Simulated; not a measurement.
# Cl4NdCs2, PBE: a self-consistent calculation at fixed positions

Program: an electronic-structure code (development build), plane waves with its own PAW datasets. The cell is a known structure type with other elements put in, then strained and with its atoms displaced. It was generated, and needn't be a real material.

## Input

Lengths are in Å, energies in eV and positions fractional. Keys for the starting density, mixing and convergence are left out.

```yaml
crystal:
  lattice:
    - [-0.000132, 5.537874, -0.003899]
    - [5.530284, -0.000132, -0.00459]
    - [2.772357, 2.775057, -8.760462]
  atoms:
    - { symbol: Cl, position: [0.168358, 0.154145, 0.687114] }
    - { symbol: Cl, position: [0.843696, 0.838196, 0.315835] }
    - { symbol: Nd, position: [0.0066, 4.8e-05, 0.995375] }
    - { symbol: Cs, position: [0.359576, 0.364539, 0.281754] }
    - { symbol: Cs, position: [0.650584, 0.649099, 0.704615] }
    - { symbol: Cl, position: [0.987639, 0.510854, 0.001203] }
    - { symbol: Cl, position: [0.496929, 0.009276, 0.999713] }
kpoints:
  mp_grid: { grid: [4, 4, 2], shift: [0.0, 0.0, 0.5] }
magnetization:
  spin_polarized: false
scf:
  occupations: { method: fermi_dirac }
  lower_state_search: "off"
hamiltonian:
  pseudopotentials: { kind: paw }
  xc: pbe
basis:
  ecutwfc: 420
```

## Result

- Free energy: -23002.9664 eV per cell, -3286.1381 eV per atom (its zero depends on the PAW datasets)
- Energy extrapolated to zero smearing: -23002.5740 eV per cell
- Valence electrons: 60
- k-points at the start of the run: 16
- Spin: not polarised

Electrons near each atom are the smooth valence density's integral over a sphere (radii in Å: Cl 1.28, Nd 1.40, Cs 1.40). The spheres may overlap, only waves up to 11 Å⁻¹ are summed, and the values aren't ionic charges.

| Atom | Electrons |
|---|---|
| Cl 1 | 6.23 |
| Cl 2 | 6.22 |
| Nd 3 | 11.64 |
| Cs 4 | 6.68 |
| Cs 5 | 6.68 |
| Cl 6 | 6.27 |
| Cl 7 | 6.27 |

Long-wave Fourier components of the smooth valence density, as its integral over the cell times exp(-iG·r), in electrons:

| h k l | d, Å | Re | Im |
|---|---|---|---|
| 0 0 1 | 8.756 | 16.7 | 0.20 |
| 1 0 1 | 5.282 | 9.66 | -0.26 |
| 1 0 0 | 5.278 | 9.17 | -0.09 |
| 0 1 1 | 5.276 | 9.62 | 0.50 |
| 0 1 0 | 5.271 | 9.28 | 0.54 |
| 0 0 2 | 4.378 | 3.45 | -0.14 |
| 1 0 2 | 4.020 | 7.78 | 1.34 |
| 0 1 2 | 4.018 | 7.80 | 0.98 |
| 1 0 -1 | 4.015 | 7.67 | -0.66 |
| 0 1 -1 | 4.011 | 7.65 | -1.31 |
| 1 -1 0 | 3.913 | 17.9 | -1.93 |
| 1 1 1 | 3.913 | 17.8 | -0.45 |
| 1 1 2 | 3.575 | -5.89 | 0.39 |
| 1 -1 -1 | 3.573 | -6.48 | -1.32 |

This state isn't known to be the ground state.
